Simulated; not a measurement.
# AgCu4Er, r2SCAN: a self-consistent calculation at fixed positions

Program: an electronic-structure code (development build), plane waves with its own PAW datasets. The cell is a known structure type with other elements put in, at an estimated volume. It was generated, and needn't be a real material.

## Input

Lengths are in Å, energies in eV and positions fractional. Keys for the starting density, mixing and convergence are left out.

```yaml
crystal:
  lattice:
    - [0.0, 3.561995, 3.561995]
    - [3.561995, 0.0, 3.561995]
    - [3.561995, 3.561995, 0.0]
  atoms:
    - { symbol: Ag, position: [0.0, 0.0, 0.0] }
    - { symbol: Cu, position: [0.37426, 0.37426, 0.37426] }
    - { symbol: Cu, position: [0.87722, 0.37426, 0.37426] }
    - { symbol: Cu, position: [0.37426, 0.37426, 0.87722] }
    - { symbol: Cu, position: [0.37426, 0.87722, 0.37426] }
    - { symbol: Er, position: [0.75, 0.75, 0.75] }
kpoints:
  mp_grid: { grid: [5, 5, 5], shift: [0.0, 0.0, 0.0] }
magnetization:
  spin_polarized: false
scf:
  occupations: { method: fermi_dirac, width: 0.0138 }
  lower_state_search: standard
hamiltonian:
  pseudopotentials: { kind: paw }
  xc: r2scan
basis:
  ecutwfc: 500
```

## Result

- Free energy: -46226.3925 eV per cell, -7704.3988 eV per atom (its zero depends on the PAW datasets)
- Energy extrapolated to zero smearing: -46226.3819 eV per cell
- Valence electrons: 117
- k-points at the start of the run: 63 (the crystal's symmetry wasn't imposed)
- Spin: not polarised

Electrons near each atom are the smooth valence density's integral over a sphere (radii in Å: Ag 1.40, Cu 1.40, Er 1.40). The spheres may overlap, only waves up to 11 Å⁻¹ are summed, and the values aren't ionic charges.

| Atom | Electrons |
|---|---|
| Ag 1 | 18.08 |
| Cu 2 | 18.77 |
| Cu 3 | 18.77 |
| Cu 4 | 18.77 |
| Cu 5 | 18.77 |
| Er 6 | 20.02 |

Long-wave Fourier components of the smooth valence density, as its integral over the cell times exp(-iG·r), in electrons:

| h k l | d, Å | Re | Im |
|---|---|---|---|
| 0 0 1 | 4.113 | -7.68 | -6.28 |
| 0 1 0 | 4.113 | -7.68 | -6.28 |
| 1 0 0 | 4.113 | -7.68 | -6.28 |
| 1 1 1 | 4.113 | -7.68 | 6.28 |
| 0 1 1 | 3.562 | -2.50 | 0.00 |
| 1 0 1 | 3.562 | -2.50 | 0.00 |
| 1 1 0 | 3.562 | -2.50 | 0.00 |
| 0 1 -1 | 2.519 | 23.7 | 0.00 |
| 1 0 -1 | 2.519 | 23.7 | 0.00 |
| 1 1 2 | 2.519 | 23.7 | 0.00 |
| 1 2 1 | 2.519 | 23.7 | 0.00 |
| 1 -1 0 | 2.519 | 23.7 | 0.00 |
| 2 1 1 | 2.519 | 23.7 | 0.00 |
| 0 1 2 | 2.148 | 26.2 | -28.0 |

This state isn't known to be the ground state.
